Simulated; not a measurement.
# Hg2Br2Os2, PBE: a self-consistent calculation at fixed positions

Program: an electronic-structure code (development build), plane waves with its own PAW datasets. The cell is a known structure type with other elements put in, at an estimated volume. It was generated, and needn't be a real material.

## Input

Lengths are in Å, energies in eV and positions fractional. Keys for the starting density, mixing and convergence are left out.

```yaml
crystal:
  lattice:
    - [6.068021, 0.0, 0.0]
    - [0.0, 4.158981, 0.0]
    - [-0.197138, 0.0, 8.490992]
  atoms:
    - { symbol: Hg, position: [0.049, 0.25, 0.202] }
    - { symbol: Hg, position: [0.951, 0.75, 0.798] }
    - { symbol: Br, position: [0.737, 0.25, 0.027] }
    - { symbol: Br, position: [0.263, 0.75, 0.973] }
    - { symbol: Os, position: [0.351, 0.25, 0.364], spin: 2, spin_axis: [0.43047, 0.0, 0.90261] }
    - { symbol: Os, position: [0.649, 0.75, 0.636], spin: 2, spin_axis: [0.46369, 0.0, -0.886] }
kpoints:
  mp_grid: { grid: [3, 4, 2], shift: [0.0, 0.0, 0.0] }
magnetization:
  noncollinear: true
  spin_orbit: false
scf:
  occupations: { method: fermi_dirac }
hamiltonian:
  pseudopotentials: { kind: paw }
  xc: pbe
basis:
  ecutwfc: 420
```

## Result

- Free energy: -55949.0040 eV per cell, -9324.8340 eV per atom (its zero depends on the PAW datasets)
- Energy extrapolated to zero smearing: -55948.9081 eV per cell
- Valence electrons: 86
- k-points at the start of the run: 12
- Spin: spinor wavefunctions
- Total spin moment of the cell: about (6.0, 0.0, 0.1) μB

Electrons near each atom are the smooth valence density's integral over a sphere (radii in Å: Hg 1.40, Br 1.40, Os 1.40). The spheres may overlap, only waves up to 11 Å⁻¹ are summed, and the values aren't ionic charges. The spin moments are the program's own, under a smooth weight round each atom that overlaps its neighbours', so an atom can show some of a neighbour's spin and they needn't add up to the total.

| Atom | Electrons | Spin moment (x, y, z), μB |
|---|---|---|
| Hg 1 | 18.94 | 0.08, 0.00, 0.00 |
| Hg 2 | 18.94 | 0.08, 0.00, 0.00 |
| Br 3 | 6.16 | 0.03, 0.00, 0.00 |
| Br 4 | 6.16 | 0.03, 0.00, 0.00 |
| Os 5 | 14.46 | 2.06, 0.00, 0.04 |
| Os 6 | 14.46 | 2.06, 0.00, 0.04 |

Long-wave Fourier components of the smooth valence density, as its integral over the cell times exp(-iG·r), in electrons:

| h k l | d, Å | Re | Im |
|---|---|---|---|
| 0 0 1 | 8.491 | 4.11 | 0.00 |
| 1 0 0 | 6.066 | 16.3 | 0.00 |
| 1 0 -1 | 4.991 | 41.9 | 0.00 |
| 1 0 1 | 4.883 | -5.02 | 0.00 |
| 0 0 2 | 4.245 | -20.3 | 0.00 |
| 0 1 1 | 3.735 | -45.4 | 0.00 |
| 0 1 -1 | 3.735 | 45.4 | 0.00 |
| 1 0 -2 | 3.517 | -35.3 | 0.00 |
| 1 0 2 | 3.441 | -6.66 | 0.00 |
| 1 1 0 | 3.430 | -17.8 | 0.00 |
| 1 -1 0 | 3.430 | 17.8 | 0.00 |
| 1 1 -1 | 3.195 | 29.3 | 0.00 |
| 1 -1 -1 | 3.195 | -29.3 | 0.00 |
| 1 1 1 | 3.166 | -1.50 | 0.00 |

This state isn't known to be the ground state.
